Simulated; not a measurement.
# Cr8Ta4, RPBE: a self-consistent calculation at fixed positions

Program: an electronic-structure code (development build), plane waves with its own PAW datasets. The cell is a slab in vacuum. It was generated, and needn't be a real material.

## Input

Lengths are in Å, energies in eV and positions fractional. Keys for the starting density, mixing and convergence are left out.

```yaml
crystal:
  lattice:
    - [8.410373, 0.0, 0.0]
    - [-0.322161, -8.220045, 0.0]
    - [0.0, 0.0, 12.579723]
  atoms:
    - { symbol: Cr, position: [0.7287, 0.500429, 0.048886] }
    - { symbol: Cr, position: [0.242805, 0.551098, 0.149879] }
    - { symbol: Cr, position: [0.739972, 0.927869, 0.041094] }
    - { symbol: Cr, position: [0.253761, 0.830747, 0.043495] }
    - { symbol: Cr, position: [0.736911, 0.204366, 0.140577] }
    - { symbol: Cr, position: [0.239562, 0.304484, 0.045633] }
    - { symbol: Ta, position: [0.909857, 0.70561, 0.135148] }
    - { symbol: Ta, position: [0.434977, 0.03518, 0.15653] }
    - { symbol: Ta, position: [0.56001, 0.709191, 0.146782] }
    - { symbol: Ta, position: [0.071056, 0.043935, 0.150857] }
    - { symbol: Cr, position: [0.001946, 0.340398, 0.150239] }
    - { symbol: Cr, position: [0.48978, 0.369948, 0.149059] }
kpoints:
  mp_grid: { grid: [2, 3, 1], shift: [0.0, 0.0, 0.0] }
magnetization:
  spin_polarized: false
scf:
  occupations: { method: fermi_dirac }
  lower_state_search: "off"
hamiltonian:
  pseudopotentials: { kind: paw }
  xc: rpbe
basis:
  ecutwfc: 420
```

## Result

- Free energy: -66808.5977 eV per cell, -5567.3831 eV per atom (its zero depends on the PAW datasets)
- Energy extrapolated to zero smearing: -66808.0784 eV per cell
- Valence electrons: 164
- k-points at the start of the run: 4
- Spin: not polarised

Electrons near each atom are the smooth valence density's integral over a sphere (radii in Å: Cr 1.40, Ta 1.40). The spheres may overlap, only waves up to 11 Å⁻¹ are summed, and the values aren't ionic charges.

| Atom | Electrons |
|---|---|
| Cr 1 | 13.25 |
| Cr 2 | 13.15 |
| Cr 3 | 13.05 |
| Cr 4 | 13.02 |
| Cr 5 | 13.15 |
| Cr 6 | 13.18 |
| Ta 7 | 11.00 |
| Ta 8 | 10.92 |
| Ta 9 | 11.02 |
| Ta 10 | 10.94 |
| Cr 11 | 13.29 |
| Cr 12 | 13.24 |

Long-wave Fourier components of the smooth valence density, as its integral over the cell times exp(-iG·r), in electrons:

| h k l | d, Å | Re | Im |
|---|---|---|---|
| 0 0 1 | 12.580 | 115 | -98.5 |
| 1 0 0 | 8.404 | -3.70 | -0.19 |
| 0 1 0 | 8.220 | -7.75 | -7.47 |
| 1 0 1 | 6.988 | -3.18 | 3.49 |
| 1 0 -1 | 6.988 | -1.10 | -1.37 |
| 0 1 1 | 6.881 | -14.0 | 4.82 |
| 0 1 -1 | 6.881 | 4.59 | -9.00 |
| 0 0 2 | 6.290 | 16.9 | -117 |
| 1 -1 0 | 5.995 | 3.94 | 4.87 |
| 1 1 0 | 5.765 | -1.26 | -1.22 |
| 1 -1 1 | 5.412 | 9.31 | 2.52 |
| 1 -1 -1 | 5.412 | 0.02 | 1.65 |
| 1 1 1 | 5.241 | -2.01 | -3.30 |
| 1 1 -1 | 5.241 | -2.87 | 0.50 |

This state isn't known to be the ground state.
